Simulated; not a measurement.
# Pb6Pu2, PBE: a self-consistent calculation at fixed positions

Program: an electronic-structure code (development build), plane waves with its own PAW datasets. The cell matches entry 1537741 of the Crystallography Open Database, at 1.023 times its volume per atom.

## Input

Lengths are in Å, energies in eV and positions fractional. Keys for the starting density, mixing and convergence are left out.

```yaml
crystal:
  lattice:
    - [4.84398768, 0.0, 4.84398768]
    - [0.0, 4.84398768, 0.0]
    - [4.84398768, 0.0, -4.84398768]
  atoms:
    - { symbol: Pb, position: [0.25, 0.5, 0.75] }
    - { symbol: Pb, position: [0.75, 0.5, 0.25] }
    - { symbol: Pb, position: [0.0, 0.0, 0.5] }
    - { symbol: Pb, position: [0.5, 0.0, 0.0] }
    - { symbol: Pb, position: [0.25, 0.5, 0.25] }
    - { symbol: Pb, position: [0.75, 0.5, 0.75] }
    - { symbol: Pu, position: [0.0, 0.0, 0.0], spin: 5.0 }
    - { symbol: Pu, position: [0.5, 0.0, 0.5], spin: -5.0 }
kpoints:
  mp_grid: { grid: [3, 4, 3], shift: [0.5, 0.0, 0.5] }
magnetization:
  spin_polarized: true
scf:
  occupations: { method: fermi_dirac, width: 0.0547 }
hamiltonian:
  pseudopotentials: { kind: paw }
  xc: pbe
basis:
  ecutwfc: 420
```

## Result

- Free energy: -101583.5669 eV per cell, -12697.9459 eV per atom (its zero depends on the PAW datasets)
- Energy extrapolated to zero smearing: -101583.4961 eV per cell
- Valence electrons: 116
- k-points at the start of the run: 9
- Spin: collinear
- Total spin moment of the cell: about 0.0 μB

Electrons near each atom are the smooth valence density's integral over a sphere (radii in Å: Pb 1.40, Pu 1.40). The spheres may overlap, only waves up to 11 Å⁻¹ are summed, and the values aren't ionic charges. The spin moments are the program's own, from other spheres that don't overlap.

| Atom | Electrons | Spin moment, μB |
|---|---|---|
| Pb 1 | 12.06 | 0.00 |
| Pb 2 | 12.06 | 0.00 |
| Pb 3 | 12.06 | 0.00 |
| Pb 4 | 12.06 | 0.00 |
| Pb 5 | 12.06 | 0.00 |
| Pb 6 | 12.06 | 0.00 |
| Pu 7 | 13.28 | 5.38 |
| Pu 8 | 13.28 | -5.38 |

Long-wave Fourier components of the smooth valence density, as the integral over the cell of the density times exp(-iG·r), in electrons:

| h k l | d, Å | Re | Im |
|---|---|---|---|
| 0 1 0 | 4.844 | 1.72 | 0.00 |
| 1 0 1 | 4.844 | 1.75 | 0.00 |
| 1 0 -1 | 4.844 | 1.75 | 0.00 |
| 0 0 2 | 3.425 | 0.36 | 0.00 |
| 1 1 1 | 3.425 | 0.36 | 0.00 |
| 1 1 -1 | 3.425 | 0.36 | 0.00 |
| 1 -1 1 | 3.425 | 0.36 | 0.00 |
| 1 -1 -1 | 3.425 | 0.36 | 0.00 |
| 2 0 0 | 3.425 | 0.36 | 0.00 |
| 0 1 2 | 2.797 | 55.0 | 0.00 |
| 0 1 -2 | 2.797 | 55.0 | 0.00 |
| 2 1 0 | 2.797 | 55.0 | 0.00 |
| 2 -1 0 | 2.797 | 55.0 | 0.00 |
| 0 2 0 | 2.422 | 45.3 | 0.00 |

This state isn't known to be the ground state. An open f shell has many self-consistent states, and a run often ends in a higher one.
